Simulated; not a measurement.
# La2Br4, a composed functional: a self-consistent calculation at fixed positions

Program: an electronic-structure code (development build), plane waves with its own PAW datasets. The cell is strained, with displaced atoms. It was generated, and needn't be a real material.

## Input

Lengths are in Å, energies in eV and positions fractional. Keys for the starting density, mixing and convergence are left out.

```yaml
crystal:
  lattice:
    - [2.019361, 3.516564, 0.061082]
    - [-1.985382, 3.496946, 0.006698]
    - [0.184428, 0.132708, 13.800024]
  atoms:
    - { symbol: La, position: [0.007358, 0.966362, 0.234585] }
    - { symbol: La, position: [0.038916, 0.923843, 0.756425] }
    - { symbol: Br, position: [0.314081, 0.375022, 0.401621] }
    - { symbol: Br, position: [0.67117, 0.677658, 0.869357] }
    - { symbol: Br, position: [0.309874, 0.29778, 0.102721] }
    - { symbol: Br, position: [0.66292, 0.680028, 0.608595] }
kpoints:
  mp_grid: { grid: [5, 5, 2], shift: [0.5, 0.0, 0.5] }
magnetization:
  spin_polarized: false
scf:
  occupations: { method: cold, width: 0.1898 }
  lower_state_search: "off"
hamiltonian:
  pseudopotentials: { kind: paw }
  xc: { exchange: r2scan, correlation: pbe }
basis:
  ecutwfc: 500
```

## Result

- Free energy: -23708.7174 eV per cell, -3951.4529 eV per atom (its zero depends on the PAW datasets)
- Energy extrapolated to zero smearing: -23708.7141 eV per cell
- Valence electrons: 50
- k-points at the start of the run: 25
- Spin: not polarised

Electrons near each atom are the smooth valence density's integral over a sphere (radii in Å: La 1.40, Br 1.40). The spheres may overlap, only waves up to 11 Å⁻¹ are summed, and the values aren't ionic charges.

| Atom | Electrons |
|---|---|
| La 1 | 8.17 |
| La 2 | 8.30 |
| Br 3 | 6.09 |
| Br 4 | 6.33 |
| Br 5 | 6.22 |
| Br 6 | 6.14 |

Long-wave Fourier components of the smooth valence density, as its integral over the cell times exp(-iG·r), in electrons:

| h k l | d, Å | Re | Im |
|---|---|---|---|
| 0 0 1 | 13.794 | 0.60 | 1.24 |
| 0 0 2 | 6.897 | -12.8 | -0.95 |
| 0 0 3 | 4.598 | -4.67 | -2.22 |
| 1 1 0 | 3.506 | 1.35 | 1.63 |
| 1 0 0 | 3.491 | 3.25 | -1.86 |
| 0 1 0 | 3.463 | 2.35 | 3.85 |
| 0 0 4 | 3.449 | -3.30 | -0.53 |
| 1 1 1 | 3.414 | 6.49 | -0.83 |
| 1 0 1 | 3.411 | -6.10 | -1.15 |
| 1 1 -1 | 3.383 | -7.17 | -0.08 |
| 0 1 -1 | 3.370 | 10.8 | -0.40 |
| 1 0 -1 | 3.358 | 7.99 | 0.59 |
| 0 1 1 | 3.348 | -6.93 | -1.14 |
| 1 0 2 | 3.157 | -9.36 | -0.60 |

This state isn't known to be the ground state.
